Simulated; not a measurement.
# BrI2NLi6, B3LYP: a self-consistent calculation at fixed positions

Program: an electronic-structure code (development build), plane waves with its own PAW datasets. The cell matches entry 4004106 of the Crystallography Open Database, at 1.000 times its volume per atom.

## Input

Lengths are in Å, energies in eV and positions fractional. Keys for the starting density, mixing and convergence are left out.

```yaml
crystal:
  lattice:
    - [0.0, 4.630799, 4.630799]
    - [4.630799, 0.0, 4.630799]
    - [4.630799, 4.630799, 0.0]
  atoms:
    - { symbol: Br, position: [0.0, 0.0, 0.0] }
    - { symbol: I, position: [0.75, 0.75, 0.75] }
    - { symbol: I, position: [0.25, 0.25, 0.25] }
    - { symbol: "N", position: [0.5, 0.5, 0.5] }
    - { symbol: Li, position: [0.6834, 0.3166, 0.6834] }
    - { symbol: Li, position: [0.6834, 0.3166, 0.3166] }
    - { symbol: Li, position: [0.3166, 0.6834, 0.3166] }
    - { symbol: Li, position: [0.3166, 0.6834, 0.6834] }
    - { symbol: Li, position: [0.6834, 0.6834, 0.3166] }
    - { symbol: Li, position: [0.3166, 0.3166, 0.6834] }
kpoints:
  mp_grid: { grid: [2, 2, 2], shift: [0, 0, 0] }
magnetization:
  spin_polarized: false
scf:
  occupations: { method: fermi_dirac }
hamiltonian:
  pseudopotentials: { kind: paw }
  xc: b3lyp
basis:
  ecutwfc: 420
```

## Result

The hybrid ran on the mesh above. Its free energy and density were then corrected to a 4×4×4 mesh, by adding the change that a BLYP run showed between the two meshes.

- Free energy: -19477.8398 eV per cell, -1947.7840 eV per atom (its zero depends on the PAW datasets)
- Valence electrons: 64
- k-points at the start of the run: 3
- Spin: not polarised

Electrons near each atom are the smooth valence density's integral over a sphere (radii in Å: Br 1.40, I 1.40, N 1.02, Li 1.40). The spheres may overlap, only waves up to 11 Å⁻¹ are summed, and the values aren't ionic charges.

| Atom | Electrons |
|---|---|
| Br 1 | 6.14 |
| I 2 | 15.15 |
| I 3 | 15.15 |
| N 4 | 5.20 |
| Li 5 | 3.47 |
| Li 6 | 3.47 |
| Li 7 | 3.47 |
| Li 8 | 3.47 |
| Li 9 | 3.47 |
| Li 10 | 3.47 |

Long-wave Fourier components of the smooth valence density, as its integral over the cell times exp(-iG·r), in electrons:

| h k l | d, Å | Re | Im |
|---|---|---|---|
| 0 0 1 | 5.347 | -5.33 | 0.00 |
| 0 1 0 | 5.347 | -5.33 | 0.00 |
| 1 0 0 | 5.347 | -5.33 | 0.00 |
| 1 1 1 | 5.347 | -5.33 | 0.00 |
| 0 1 1 | 4.631 | -11.1 | 0.00 |
| 1 0 1 | 4.631 | -11.1 | 0.00 |
| 1 1 0 | 4.631 | -11.1 | 0.00 |
| 0 1 -1 | 3.275 | 28.1 | 0.00 |
| 1 0 -1 | 3.275 | 28.1 | 0.00 |
| 1 1 2 | 3.275 | 28.1 | 0.00 |
| 1 2 1 | 3.275 | 28.1 | 0.00 |
| 1 -1 0 | 3.275 | 28.1 | 0.00 |
| 2 1 1 | 3.275 | 28.1 | 0.00 |
| 0 1 2 | 2.792 | -0.59 | 0.00 |

This state isn't known to be the ground state.
